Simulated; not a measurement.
# Fe4As4Se4, a composed functional: a self-consistent calculation at fixed positions

Program: an electronic-structure code (development build), plane waves with its own PAW datasets. The cell is a known structure type with other elements put in, then strained and with its atoms displaced. It was generated, and needn't be a real material.

## Input

Lengths are in Å, energies in eV and positions fractional. Keys for the starting density, mixing and convergence are left out.

```yaml
crystal:
  lattice:
    - [6.036866, 0.250243, 0.02533]
    - [0.247038, 6.215938, -0.144211]
    - [-2.273733, -0.231524, 5.344933]
  atoms:
    - { symbol: Fe, position: [0.298192, 0.036752, 0.329077] }
    - { symbol: Fe, position: [0.72896, 0.017538, 0.732745] }
    - { symbol: Fe, position: [0.297721, 0.446173, 0.787091] }
    - { symbol: Fe, position: [0.762162, 0.521415, 0.216808] }
    - { symbol: As, position: [0.13076, 0.383406, 0.379481] }
    - { symbol: As, position: [0.856792, 0.632621, 0.683512] }
    - { symbol: As, position: [0.130072, 0.13763, 0.787669] }
    - { symbol: As, position: [0.875629, 0.88793, 0.139238] }
    - { symbol: Se, position: [0.378812, 0.606312, 0.198305] }
    - { symbol: Se, position: [0.705391, 0.379762, 0.808214] }
    - { symbol: Se, position: [0.368718, 0.872052, 0.712372] }
    - { symbol: Se, position: [0.661345, 0.142868, 0.297817] }
kpoints:
  mp_grid: { grid: [3, 3, 4], shift: [0.5, 0.5, 0.0] }
magnetization:
  spin_polarized: false
scf:
  occupations: { method: fermi_dirac, width: 0.0113 }
  lower_state_search: "off"
hamiltonian:
  pseudopotentials: { kind: paw }
  xc: { exchange: r2scan, correlation: pbe }
basis:
  ecutwfc: 500
```

## Result

- Free energy: -59305.4997 eV per cell, -4942.1250 eV per atom (its zero depends on the PAW datasets)
- Energy extrapolated to zero smearing: -59305.4996 eV per cell
- Valence electrons: 188
- k-points at the start of the run: 19
- Spin: not polarised

Electrons near each atom are the smooth valence density's integral over a sphere (radii in Å: Fe 1.40, As 1.40, Se 1.40). The spheres may overlap, only waves up to 11 Å⁻¹ are summed, and the values aren't ionic charges.

| Atom | Electrons |
|---|---|
| Fe 1 | 15.71 |
| Fe 2 | 16.08 |
| Fe 3 | 16.10 |
| Fe 4 | 16.14 |
| As 5 | 14.46 |
| As 6 | 14.28 |
| As 7 | 14.31 |
| As 8 | 14.22 |
| Se 9 | 15.17 |
| Se 10 | 15.55 |
| Se 11 | 15.31 |
| Se 12 | 15.22 |

Long-wave Fourier components of the smooth valence density, as its integral over the cell times exp(-iG·r), in electrons:

| h k l | d, Å | Re | Im |
|---|---|---|---|
| 0 1 0 | 6.195 | -2.40 | -10.3 |
| 1 0 0 | 5.559 | -5.00 | 6.81 |
| 0 0 1 | 5.350 | -3.36 | 7.07 |
| 1 0 -1 | 4.913 | -1.56 | 8.29 |
| 1 1 0 | 4.257 | -5.73 | -3.57 |
| 0 1 -1 | 4.151 | -10.1 | 2.50 |
| 1 1 -1 | 4.040 | 18.6 | 8.19 |
| 1 -1 0 | 4.027 | 0.47 | 1.25 |
| 0 1 1 | 3.954 | -3.51 | 9.62 |
| 1 -1 -1 | 3.684 | 21.4 | -0.30 |
| 1 0 1 | 3.276 | 0.72 | 12.4 |
| 0 2 0 | 3.097 | 42.7 | -2.96 |
| 2 0 -1 | 2.980 | -0.58 | 16.7 |
| 1 1 1 | 2.899 | 21.5 | 3.61 |

This state isn't known to be the ground state.
